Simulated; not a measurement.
# Al8Br7O8, a composed functional: a self-consistent calculation at fixed positions

Program: an electronic-structure code (development build), plane waves with its own PAW datasets. The cell is a crystal's, with a point defect. It was generated, and needn't be a real material. It carries a charge of -1 e.

## Input

Lengths are in Å, energies in eV and positions fractional. Keys for the starting density, mixing and convergence are left out.

```yaml
crystal:
  lattice:
    - [7.309303, 3.636993, 0.162319]
    - [-0.024201, 7.322389, -0.056029]
    - [0.182686, -0.053778, 7.006994]
  atoms:
    - { symbol: Al, position: [0.99921, 0.239373, 0.193096] }
    - { symbol: Al, position: [0.986669, 0.753329, 0.18809] }
    - { symbol: Al, position: [0.508514, 0.010736, 0.184996] }
    - { symbol: Al, position: [0.492339, 0.514884, 0.187329] }
    - { symbol: Al, position: [0.253578, 0.369454, 0.836687] }
    - { symbol: Al, position: [0.251976, 0.875594, 0.830342] }
    - { symbol: Al, position: [0.737572, 0.13499, 0.82355] }
    - { symbol: Al, position: [0.75609, 0.620142, 0.822711] }
    - { symbol: Br, position: [0.989518, 0.248358, 0.633695] }
    - { symbol: Br, position: [0.996534, 0.743667, 0.631354] }
    - { symbol: Br, position: [0.504709, 0.983859, 0.62641] }
    - { symbol: Br, position: [0.227019, 0.373357, 0.384806] }
    - { symbol: Br, position: [0.239445, 0.904901, 0.410765] }
    - { symbol: Br, position: [0.734678, 0.125341, 0.356966] }
    - { symbol: Br, position: [0.758944, 0.606055, 0.380924] }
    - { symbol: O, position: [0.983024, 0.003602, 0.980806] }
    - { symbol: O, position: [0.014576, 0.499327, 0.020828] }
    - { symbol: O, position: [0.521887, 0.242113, 0.995714] }
    - { symbol: O, position: [0.50147, 0.746101, 0.993946] }
    - { symbol: O, position: [0.253178, 0.118231, 0.992888] }
    - { symbol: O, position: [0.251148, 0.62827, 0.009091] }
    - { symbol: O, position: [0.748789, 0.393027, 0.997698] }
    - { symbol: O, position: [0.748133, 0.865706, 0.007268] }
kpoints:
  mp_grid: { grid: [3, 3, 3], shift: [0.0, 0.5, 0.5] }
magnetization:
  spin_polarized: false
scf:
  occupations: { method: gaussian, width: 0.1224 }
  lower_state_search: "off"
hamiltonian:
  pseudopotentials: { kind: paw }
  xc: { exchange: rpw86, correlation: pbe }
total_charge: -1
basis:
  ecutwfc: 420
```

## Result

- Free energy: -28692.3455 eV per cell, -1247.4933 eV per atom (its zero depends on the PAW datasets)
- Energy extrapolated to zero smearing: -28692.3237 eV per cell
- Valence electrons: 122
- k-points at the start of the run: 14
- Spin: not polarised

Electrons near each atom are the smooth valence density's integral over a sphere (radii in Å: Al 1.40, Br 1.40, O 0.95). The spheres may overlap, only waves up to 11 Å⁻¹ are summed, and the values aren't ionic charges.

| Atom | Electrons |
|---|---|
| Al 1 | 1.71 |
| Al 2 | 1.83 |
| Al 3 | 1.81 |
| Al 4 | 1.76 |
| Al 5 | 1.82 |
| Al 6 | 1.86 |
| Al 7 | 1.99 |
| Al 8 | 1.85 |
| Br 9 | 6.19 |
| Br 10 | 6.15 |
| Br 11 | 6.16 |
| Br 12 | 6.13 |
| Br 13 | 6.14 |
| Br 14 | 6.15 |
| Br 15 | 6.14 |
| O 16 | 5.59 |
| O 17 | 5.62 |
| O 18 | 5.65 |
| O 19 | 5.59 |
| O 20 | 5.61 |
| O 21 | 5.59 |
| O 22 | 5.60 |
| O 23 | 5.63 |

Long-wave Fourier components of the smooth valence density, as the integral over the cell of the density times exp(-iG·r), in electrons:

| h k l | d, Å | Re | Im |
|---|---|---|---|
| 1 0 0 | 7.314 | 6.68 | 1.90 |
| 0 0 1 | 6.999 | 23.9 | -3.14 |
| 0 1 0 | 6.563 | 5.69 | -0.11 |
| 1 1 0 | 6.532 | -7.01 | -1.26 |
| 1 0 1 | 5.193 | -3.65 | 4.65 |
| 1 0 -1 | 4.930 | -5.35 | -1.35 |
| 0 1 -1 | 4.878 | -2.71 | -4.41 |
| 1 1 1 | 4.799 | 5.69 | 0.20 |
| 1 1 -1 | 4.752 | 2.88 | 3.31 |
| 0 1 1 | 4.702 | -4.85 | 5.49 |
| 1 -1 0 | 4.070 | -5.47 | -0.17 |
| 2 1 0 | 4.047 | 2.04 | 1.54 |
| 1 2 0 | 3.661 | 3.67 | -0.45 |
| 2 0 0 | 3.657 | -3.89 | -2.49 |

This state isn't known to be the ground state.
